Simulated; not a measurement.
# NiLi2Se4, BLYP: a self-consistent calculation at fixed positions

Program: an electronic-structure code (development build), plane waves with its own PAW datasets. The cell is a known structure type with other elements put in, at an estimated volume. It was generated, and needn't be a real material.

## Input

Lengths are in Å, energies in eV and positions fractional. Keys for the starting density, mixing and convergence are left out.

```yaml
crystal:
  lattice:
    - [0.0, 3.427851, 0.0]
    - [6.452279, -1.713926, 0.0]
    - [2.761918, 0.0, -5.467667]
  atoms:
    - { symbol: Ni, position: [0.0, 0.0, 0.0] }
    - { symbol: Li, position: [0.7408, 0.4816, 0.3049] }
    - { symbol: Li, position: [0.2592, 0.5184, 0.6951] }
    - { symbol: Se, position: [0.6375, 0.275, 0.027] }
    - { symbol: Se, position: [0.3625, 0.725, 0.973] }
    - { symbol: Se, position: [0.1108, 0.2216, 0.5512] }
    - { symbol: Se, position: [0.8892, 0.7784, 0.4488] }
kpoints:
  mp_grid: { grid: [6, 3, 4], shift: [0.0, 0.5, 0.5] }
magnetization:
  spin_polarized: false
scf:
  occupations: { method: fermi_dirac, width: 0.0376 }
  lower_state_search: "off"
hamiltonian:
  pseudopotentials: { kind: paw }
  xc: blyp
basis:
  ecutwfc: 420
```

## Result

- Free energy: -28181.0439 eV per cell, -4025.8634 eV per atom (its zero depends on the PAW datasets)
- Energy extrapolated to zero smearing: -28181.0358 eV per cell
- Valence electrons: 88
- k-points at the start of the run: 36
- Spin: not polarised

Electrons near each atom are the smooth valence density's integral over a sphere (radii in Å: Ni 1.38, Li 1.40, Se 1.40). The spheres may overlap, only waves up to 11 Å⁻¹ are summed, and the values aren't ionic charges.

| Atom | Electrons |
|---|---|
| Ni 1 | 17.59 |
| Li 2 | 3.26 |
| Li 3 | 3.26 |
| Se 4 | 14.94 |
| Se 5 | 14.94 |
| Se 6 | 14.92 |
| Se 7 | 14.92 |

Long-wave Fourier components of the smooth valence density, as its integral over the cell times exp(-iG·r), in electrons:

| h k l | d, Å | Re | Im |
|---|---|---|---|
| 0 1 0 | 5.759 | 12.1 | 0.00 |
| 0 0 1 | 5.468 | 15.6 | 0.00 |
| 0 1 1 | 5.348 | 12.4 | 0.00 |
| 0 1 -1 | 3.293 | 5.14 | 0.00 |
| 1 0 0 | 3.285 | 16.5 | 0.00 |
| 1 -1 0 | 3.285 | 16.5 | 0.00 |
| 0 2 1 | 3.215 | 16.1 | 0.00 |
| 0 1 2 | 3.062 | -3.48 | 0.00 |
| 1 0 1 | 2.991 | -5.37 | 0.00 |
| 1 -1 -1 | 2.991 | -5.36 | 0.00 |
| 0 2 0 | 2.880 | -23.1 | 0.00 |
| 0 0 2 | 2.734 | 45.7 | 0.00 |
| 0 2 2 | 2.674 | -25.6 | 0.00 |
| 1 0 -1 | 2.669 | -24.5 | 0.00 |

This state isn't known to be the ground state.
